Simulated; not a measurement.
# LaPd2In, a composed functional: a self-consistent calculation at fixed positions

Program: an electronic-structure code (development build), plane waves with its own PAW datasets. The cell is a known structure type with other elements put in, at an estimated volume. It was generated, and needn't be a real material.

## Input

Lengths are in Å, energies in eV and positions fractional. Keys for the starting density, mixing and convergence are left out.

```yaml
crystal:
  lattice:
    - [0.0, 3.45421989, 3.45421989]
    - [3.45421989, 0.0, 3.45421989]
    - [3.45421989, 3.45421989, 0.0]
  atoms:
    - { symbol: La, position: [0.5, 0.5, 0.5] }
    - { symbol: Pd, position: [0.25, 0.25, 0.25] }
    - { symbol: Pd, position: [0.75, 0.75, 0.75] }
    - { symbol: In, position: [0.0, 0.0, 0.0] }
kpoints:
  mp_grid: { grid: [5, 5, 5], shift: [0.0, 0.0, 0.0] }
magnetization:
  spin_polarized: false
scf:
  occupations: { method: fermi_dirac }
  lower_state_search: "off"
hamiltonian:
  pseudopotentials: { kind: paw }
  xc: { exchange: b88, correlation: vwn5 }
basis:
  ecutwfc: 420
```

## Result

- Free energy: -26101.8458 eV per cell, -6525.4615 eV per atom (its zero depends on the PAW datasets)
- Energy extrapolated to zero smearing: -26101.7933 eV per cell
- Valence electrons: 60
- k-points at the start of the run: 10
- Spin: not polarised

Electrons near each atom are the smooth valence density's integral over a sphere (radii in Å: La 1.40, Pd 1.40, In 1.40). The spheres may overlap, only waves up to 11 Å⁻¹ are summed, and the values aren't ionic charges.

| Atom | Electrons |
|---|---|
| La 1 | 8.38 |
| Pd 2 | 17.37 |
| Pd 3 | 17.37 |
| In 4 | 11.55 |

Long-wave Fourier components of the smooth valence density, as the integral over the cell of the density times exp(-iG·r), in electrons:

| h k l | d, Å | Re | Im |
|---|---|---|---|
| 0 1 0 | 3.989 | 3.34 | 0.00 |
| 1 0 0 | 3.989 | 3.34 | 0.00 |
| 1 1 1 | 3.989 | 3.34 | 0.00 |
| 0 0 1 | 3.989 | 3.34 | 0.00 |
| 0 1 1 | 3.454 | -12.4 | 0.00 |
| 1 0 1 | 3.454 | -12.4 | 0.00 |
| 1 1 0 | 3.454 | -12.4 | 0.00 |
| 1 1 2 | 2.442 | 28.1 | 0.00 |
| 1 2 1 | 2.442 | 28.1 | 0.00 |
| 1 -1 0 | 2.442 | 28.1 | 0.00 |
| 2 1 1 | 2.442 | 28.1 | 0.00 |
| 0 1 -1 | 2.442 | 28.1 | 0.00 |
| 1 0 -1 | 2.442 | 28.1 | 0.00 |
| 0 1 2 | 2.083 | 3.36 | 0.00 |

This state isn't known to be the ground state.
